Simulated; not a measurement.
# Ba2Hg2Ge2Se7, PBE: a self-consistent calculation at fixed positions

Program: an electronic-structure code (development build), plane waves with its own PAW datasets. The cell is a crystal's, with a point defect. It was generated, and needn't be a real material.

## Input

Lengths are in Å, energies in eV and positions fractional. Keys for the starting density, mixing and convergence are left out.

```yaml
crystal:
  lattice:
    - [-11.218602, -0.159741, -0.112623]
    - [-0.04485, -5.627582, 3.267125]
    - [0.11174, 5.606041, 3.231572]
  atoms:
    - { symbol: Ba, position: [6.1e-05, 0.991938, 0.006465] }
    - { symbol: Ba, position: [0.49767, 0.002576, 0.005245] }
    - { symbol: Hg, position: [0.750446, 0.598479, 0.259844] }
    - { symbol: Hg, position: [0.246018, 0.256793, 0.59496] }
    - { symbol: Ge, position: [0.754545, 0.276858, 0.708826] }
    - { symbol: Ge, position: [0.249009, 0.694941, 0.259693] }
    - { symbol: Se, position: [0.419424, 0.933504, 0.464121] }
    - { symbol: Se, position: [0.585389, 0.4654, 0.924729] }
    - { symbol: Se, position: [0.084811, 0.923483, 0.462643] }
    - { symbol: Se, position: [0.74827, 0.891061, 0.698201] }
    - { symbol: Se, position: [0.246852, 0.689967, 0.900793] }
    - { symbol: Se, position: [0.7535, 0.173825, 0.299265] }
    - { symbol: Se, position: [0.251495, 0.312832, 0.183175] }
kpoints:
  mp_grid: { grid: [2, 3, 3], shift: [0.0, 0.0, 0.5] }
magnetization:
  spin_polarized: true
scf:
  occupations: { method: gaussian, width: 0.1423 }
hamiltonian:
  pseudopotentials: { kind: paw }
  xc: pbe
total_charge: 1
basis:
  ecutwfc: 420
```

## Result

- Free energy: -86415.8833 eV per cell, -6647.3756 eV per atom (its zero depends on the PAW datasets)
- Energy extrapolated to zero smearing: -86415.8596 eV per cell
- Valence electrons: 199
- k-points at the start of the run: 10
- Spin: collinear, with every site's spin moment under 0.01 μB

Electrons near each atom are the smooth valence density's integral over a sphere (radii in Å: Ba 1.40, Hg 1.40, Ge 1.40, Se 1.40). The spheres may overlap, only waves up to 11 Å⁻¹ are summed, and the values aren't ionic charges.

| Atom | Electrons |
|---|---|
| Ba 1 | 7.32 |
| Ba 2 | 7.33 |
| Hg 3 | 18.54 |
| Hg 4 | 18.61 |
| Ge 5 | 12.90 |
| Ge 6 | 13.26 |
| Se 7 | 15.04 |
| Se 8 | 15.02 |
| Se 9 | 15.08 |
| Se 10 | 15.01 |
| Se 11 | 15.13 |
| Se 12 | 14.97 |
| Se 13 | 15.07 |

Long-wave Fourier components of the smooth valence density, as its integral over the cell times exp(-iG·r), in electrons:

| h k l | d, Å | Re | Im |
|---|---|---|---|
| 1 0 0 | 11.213 | -12.2 | -7.70 |
| 0 1 0 | 5.641 | 11.6 | -1.82 |
| 0 1 -1 | 5.615 | -39.8 | -1.37 |
| 0 0 1 | 5.607 | -11.9 | -13.2 |
| 2 0 0 | 5.607 | -80.5 | -12.8 |
| 1 0 -1 | 5.080 | -2.57 | 9.71 |
| 1 1 -1 | 5.079 | 31.6 | 6.31 |
| 1 -1 0 | 5.046 | 3.24 | -5.59 |
| 1 1 0 | 5.032 | 18.5 | 0.26 |
| 1 -1 1 | 4.965 | -8.95 | 10.1 |
| 1 0 1 | 4.953 | -18.8 | -0.77 |
| 2 0 -1 | 4.029 | 6.46 | -20.1 |
| 2 1 -1 | 4.025 | 5.21 | 10.3 |
| 2 -1 0 | 3.984 | 28.7 | -3.42 |

This state isn't known to be the ground state.
